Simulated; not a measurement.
# Eu2Ge2Sn2S8, PBE: a self-consistent calculation at fixed positions

Program: an electronic-structure code (development build), plane waves with its own PAW datasets. The cell is a known structure type with other elements put in, then strained and with its atoms displaced. It was generated, and needn't be a real material.

## Input

Lengths are in Å, energies in eV and positions fractional. Keys for the starting density, mixing and convergence are left out.

```yaml
crystal:
  lattice:
    - [6.527958, -0.052257, -0.014366]
    - [-0.053373, 6.641835, -0.011137]
    - [-2.655231, 0.007391, 8.286075]
  atoms:
    - { symbol: Eu, position: [0.284068, 0.974527, 0.931424] }
    - { symbol: Eu, position: [0.730631, 0.482895, 0.053542] }
    - { symbol: Ge, position: [0.679305, 0.000626, 0.795917] }
    - { symbol: Ge, position: [0.262371, 0.492275, 0.187123] }
    - { symbol: Sn, position: [0.280397, 0.037451, 0.43881] }
    - { symbol: Sn, position: [0.724127, 0.473452, 0.585028] }
    - { symbol: S, position: [0.433251, 0.244569, 0.747026] }
    - { symbol: S, position: [0.514135, 0.742066, 0.250333] }
    - { symbol: S, position: [0.475476, 0.218923, 0.145861] }
    - { symbol: S, position: [0.522517, 0.736202, 0.788921] }
    - { symbol: S, position: [0.889286, 0.021022, 0.668829] }
    - { symbol: S, position: [0.077512, 0.504924, 0.366758] }
    - { symbol: S, position: [0.020597, 0.522568, 0.885923] }
    - { symbol: S, position: [0.896853, 0.062776, 0.049751] }
kpoints:
  mp_grid: { grid: [3, 3, 2], shift: [0.0, 0.5, 0.5] }
magnetization:
  spin_polarized: false
scf:
  occupations: { method: fermi_dirac }
  lower_state_search: "off"
hamiltonian:
  pseudopotentials: { kind: paw }
  xc: pbe
basis:
  ecutwfc: 420
```

## Result

- Free energy: -45383.5397 eV per cell, -3241.6814 eV per atom (its zero depends on the PAW datasets)
- Energy extrapolated to zero smearing: -45382.6532 eV per cell
- Valence electrons: 138
- k-points at the start of the run: 9
- Spin: not polarised

Electrons near each atom are the smooth valence density's integral over a sphere (radii in Å: Eu 1.40, Ge 1.40, Sn 1.40, S 1.32). The spheres may overlap, only waves up to 11 Å⁻¹ are summed, and the values aren't ionic charges.

| Atom | Electrons |
|---|---|
| Eu 1 | 14.81 |
| Eu 2 | 14.73 |
| Ge 3 | 13.96 |
| Ge 4 | 13.03 |
| Sn 5 | 11.85 |
| Sn 6 | 11.89 |
| S 7 | 5.36 |
| S 8 | 5.27 |
| S 9 | 5.41 |
| S 10 | 5.62 |
| S 11 | 5.52 |
| S 12 | 5.23 |
| S 13 | 5.25 |
| S 14 | 5.32 |

Long-wave Fourier components of the smooth valence density, as its integral over the cell times exp(-iG·r), in electrons:

| h k l | d, Å | Re | Im |
|---|---|---|---|
| 0 0 1 | 8.280 | 22.1 | 7.04 |
| 0 1 0 | 6.641 | -0.17 | -6.44 |
| 1 0 0 | 6.212 | -17.4 | 0.79 |
| 1 0 -1 | 5.918 | 19.9 | 5.24 |
| 0 1 -1 | 5.189 | 0.73 | -23.5 |
| 0 1 1 | 5.172 | -1.48 | 26.9 |
| 1 -1 0 | 4.574 | -7.74 | -15.0 |
| 1 1 0 | 4.500 | -7.07 | -16.6 |
| 1 -1 -1 | 4.447 | -8.46 | 6.86 |
| 1 1 -1 | 4.390 | 0.69 | 4.02 |
| 1 0 1 | 4.366 | -25.0 | -1.58 |
| 0 0 2 | 4.140 | 1.14 | -1.85 |
| 1 0 -2 | 4.070 | -10.7 | -1.67 |
| 1 -1 1 | 3.671 | -1.76 | -1.76 |

This state isn't known to be the ground state.
